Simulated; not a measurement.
# W4La2Au2, r2SCAN with spin-orbit coupling: a self-consistent calculation at fixed positions

Program: an electronic-structure code (development build), plane waves with its own PAW datasets. The cell is a known structure type with other elements put in, at an estimated volume. It was generated, and needn't be a real material.

## Input

Lengths are in Å, energies in eV and positions fractional. Keys for the starting density, mixing and convergence are left out.

```yaml
crystal:
  lattice:
    - [4.218087, 0.0, 0.0]
    - [0.0, 4.218087, 0.0]
    - [0.0, 0.0, 9.065739]
  atoms:
    - { symbol: W, position: [0.25, 0.25, 0.818] }
    - { symbol: W, position: [0.75, 0.75, 0.182] }
    - { symbol: La, position: [0.75, 0.75, 0.7622] }
    - { symbol: La, position: [0.25, 0.25, 0.2378] }
    - { symbol: W, position: [0.75, 0.25, 0.5] }
    - { symbol: W, position: [0.25, 0.75, 0.5] }
    - { symbol: Au, position: [0.75, 0.25, 0.0] }
    - { symbol: Au, position: [0.25, 0.75, 0.0] }
kpoints:
  mp_grid: { grid: [4, 4, 2], shift: [0.0, 0.0, 0.5] }
magnetization:
  noncollinear: true
  spin_orbit: true
scf:
  occupations: { method: cold, width: 0.0448 }
hamiltonian:
  pseudopotentials: { kind: paw_fr }
  xc: r2scan
basis:
  ecutwfc: 500
```

## Result

- Free energy: -80261.1306 eV per cell, -10032.6413 eV per atom (its zero depends on the PAW datasets)
- Energy extrapolated to zero smearing: -80261.1300 eV per cell
- Valence electrons: 116
- k-points at the start of the run: 6
- Spin: spinor wavefunctions, with every site's spin moment under 0.01 μB

Electrons near each atom are the smooth valence density's integral over a sphere (radii in Å: W 1.40, La 1.40, Au 1.40). The spheres may overlap, only waves up to 11 Å⁻¹ are summed, and the values aren't ionic charges.

| Atom | Electrons |
|---|---|
| W 1 | 12.43 |
| W 2 | 12.43 |
| La 3 | 8.55 |
| La 4 | 8.55 |
| W 5 | 12.10 |
| W 6 | 12.10 |
| Au 7 | 18.30 |
| Au 8 | 18.30 |

Long-wave Fourier components of the smooth valence density, as its integral over the cell times exp(-iG·r), in electrons:

| h k l | d, Å | Re | Im |
|---|---|---|---|
| 0 0 1 | 9.066 | 22.1 | 0.00 |
| 0 0 2 | 4.533 | 23.8 | 0.00 |
| 0 1 1 | 3.824 | 5.35 | 0.00 |
| 0 1 -1 | 3.824 | -5.35 | 0.00 |
| 1 0 1 | 3.824 | 5.35 | 0.00 |
| 1 0 -1 | 3.824 | -5.35 | 0.00 |
| 0 1 2 | 3.088 | 10.1 | 0.00 |
| 0 1 -2 | 3.088 | -10.1 | 0.00 |
| 1 0 2 | 3.088 | 10.1 | 0.00 |
| 1 0 -2 | 3.088 | -10.1 | 0.00 |
| 0 0 3 | 3.022 | -7.42 | 0.00 |
| 1 1 0 | 2.983 | 15.3 | 0.00 |
| 1 -1 0 | 2.983 | -15.3 | 0.00 |
| 1 1 1 | 2.833 | 2.45 | 0.00 |

This state isn't known to be the ground state.
